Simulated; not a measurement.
# O6Pr2Cs4, r2SCAN: a self-consistent calculation at fixed positions

Program: an electronic-structure code (development build), plane waves with its own PAW datasets. The cell matches entry 1527193 of the Crystallography Open Database, at 1.033 times its volume per atom. It carries a charge of -2 e.

## Input

Lengths are in Å, energies in eV and positions fractional. Keys for the starting density, mixing and convergence are left out.

```yaml
crystal:
  lattice:
    - [5.79753928, 3.9031036, 0.0]
    - [5.79753928, -3.9031036, 0.0]
    - [0.0, 0.0, -6.49708543]
  atoms:
    - { symbol: O, position: [0.1195, 0.1195, 0.0] }
    - { symbol: O, position: [0.8805, 0.8805, 0.5] }
    - { symbol: O, position: [0.8805, 0.8805, 0.0] }
    - { symbol: O, position: [0.1195, 0.1195, 0.5] }
    - { symbol: Pr, position: [0.0889, 0.9111, 0.75] }
    - { symbol: Pr, position: [0.9111, 0.0889, 0.25] }
    - { symbol: Cs, position: [0.4773, 0.1915, 0.75] }
    - { symbol: Cs, position: [0.5227, 0.8085, 0.25] }
    - { symbol: Cs, position: [0.8085, 0.5227, 0.75] }
    - { symbol: Cs, position: [0.1915, 0.4773, 0.25] }
    - { symbol: O, position: [0.35, 0.65, 0.818] }
    - { symbol: O, position: [0.65, 0.35, 0.318] }
kpoints:
  mp_grid: { grid: [3, 3, 3], shift: [0.0, 0.0, 0.0] }
magnetization:
  spin_polarized: false
scf:
  occupations: { method: fermi_dirac, width: 0.0887 }
  lower_state_search: standard
hamiltonian:
  pseudopotentials: { kind: paw }
  xc: r2scan
total_charge: -2
basis:
  ecutwfc: 500
```

## Result

- Free energy: -40046.5554 eV per cell, -3337.2129 eV per atom (its zero depends on the PAW datasets)
- Energy extrapolated to zero smearing: -40046.3061 eV per cell
- Valence electrons: 100
- k-points at the start of the run: 8
- Spin: not polarised

Electrons near each atom are the smooth valence density's integral over a sphere (radii in Å: O 0.95, Pr 1.40, Cs 1.40). The spheres may overlap, only waves up to 11 Å⁻¹ are summed, and the values aren't ionic charges.

| Atom | Electrons |
|---|---|
| O 1 | 5.69 |
| O 2 | 5.69 |
| O 3 | 5.69 |
| O 4 | 5.69 |
| Pr 5 | 10.86 |
| Pr 6 | 10.86 |
| Cs 7 | 6.74 |
| Cs 8 | 6.74 |
| Cs 9 | 6.74 |
| Cs 10 | 6.74 |
| O 11 | 5.65 |
| O 12 | 5.65 |

Long-wave Fourier components of the smooth valence density, as the integral over the cell of the density times exp(-iG·r), in electrons:

| h k l | d, Å | Re | Im |
|---|---|---|---|
| 0 1 0 | 6.476 | 19.4 | 0.00 |
| 1 0 0 | 6.476 | 19.4 | 0.00 |
| 1 1 0 | 5.798 | 20.8 | 0.00 |
| 0 1 1 | 4.587 | -8.94 | 3.78 |
| 0 1 -1 | 4.587 | 8.94 | 3.78 |
| 1 0 1 | 4.587 | 8.94 | -3.78 |
| 1 0 -1 | 4.587 | -8.94 | -3.78 |
| 1 -1 0 | 3.903 | 20.7 | 0.00 |
| 1 2 0 | 3.464 | 2.24 | 0.00 |
| 2 1 0 | 3.464 | 2.24 | 0.00 |
| 1 -1 1 | 3.346 | 17.2 | 3.95 |
| 1 -1 -1 | 3.346 | -17.2 | 3.95 |
| 0 0 2 | 3.248 | -13.3 | 7.34 |
| 0 2 0 | 3.238 | 5.23 | 0.00 |

This state isn't known to be the ground state. Spin polarisation was switched off, and a magnetic state may lie much lower.
